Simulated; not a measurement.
# GaYAu, PBE: a self-consistent calculation at fixed positions

Program: an electronic-structure code (development build), plane waves with its own PAW datasets. The cell is a known structure type with other elements put in, then strained and with its atoms displaced. It was generated, and needn't be a real material.

## Input

Lengths are in Å, energies in eV and positions fractional. Keys for the starting density, mixing and convergence are left out.

```yaml
crystal:
  lattice:
    - [-0.007336, 3.133269, 3.104374]
    - [3.132495, -0.004315, 3.101352]
    - [3.159876, 3.157629, -0.031697]
  atoms:
    - { symbol: Ga, position: [0.005609, 0.989459, 0.025812] }
    - { symbol: "Y", position: [0.526952, 0.479454, 0.479632] }
    - { symbol: Au, position: [0.252604, 0.231886, 0.257023] }
kpoints:
  mp_grid: { grid: [5, 5, 5], shift: [0.0, 0.5, 0.5] }
magnetization:
  spin_polarized: false
scf:
  occupations: { method: fermi_dirac }
  lower_state_search: "off"
hamiltonian:
  pseudopotentials: { kind: paw }
  xc: pbe
basis:
  ecutwfc: 420
```

## Result

- Free energy: -20782.4442 eV per cell, -6927.4814 eV per atom (its zero depends on the PAW datasets)
- Energy extrapolated to zero smearing: -20782.3866 eV per cell
- Valence electrons: 43
- k-points at the start of the run: 63
- Spin: not polarised

Electrons near each atom are the smooth valence density's integral over a sphere (radii in Å: Ga 1.40, Y 1.40, Au 1.40). The spheres may overlap, only waves up to 11 Å⁻¹ are summed, and the values aren't ionic charges.

| Atom | Electrons |
|---|---|
| Ga 1 | 12.17 |
| Y 2 | 9.15 |
| Au 3 | 18.20 |

Long-wave Fourier components of the smooth valence density, as its integral over the cell times exp(-iG·r), in electrons:

| h k l | d, Å | Re | Im |
|---|---|---|---|
| 0 0 1 | 3.656 | 2.89 | -16.0 |
| 1 0 0 | 3.619 | 3.49 | -12.8 |
| 0 1 0 | 3.614 | 5.16 | -13.6 |
| 1 1 1 | 3.607 | 2.83 | 11.6 |
| 0 1 1 | 3.150 | 2.49 | -0.33 |
| 1 0 1 | 3.147 | 2.52 | -1.32 |
| 1 1 0 | 3.119 | 2.72 | -1.11 |
| 1 1 2 | 2.233 | 18.9 | -1.36 |
| 1 0 -1 | 2.228 | 19.0 | 0.17 |
| 0 1 -1 | 2.225 | 18.9 | 3.01 |
| 1 -1 0 | 2.219 | 18.9 | -2.83 |
| 2 1 1 | 2.205 | 18.9 | -1.21 |
| 1 2 1 | 2.204 | 18.7 | 1.60 |
| 0 1 2 | 1.908 | 3.87 | 3.68 |

This state isn't known to be the ground state.
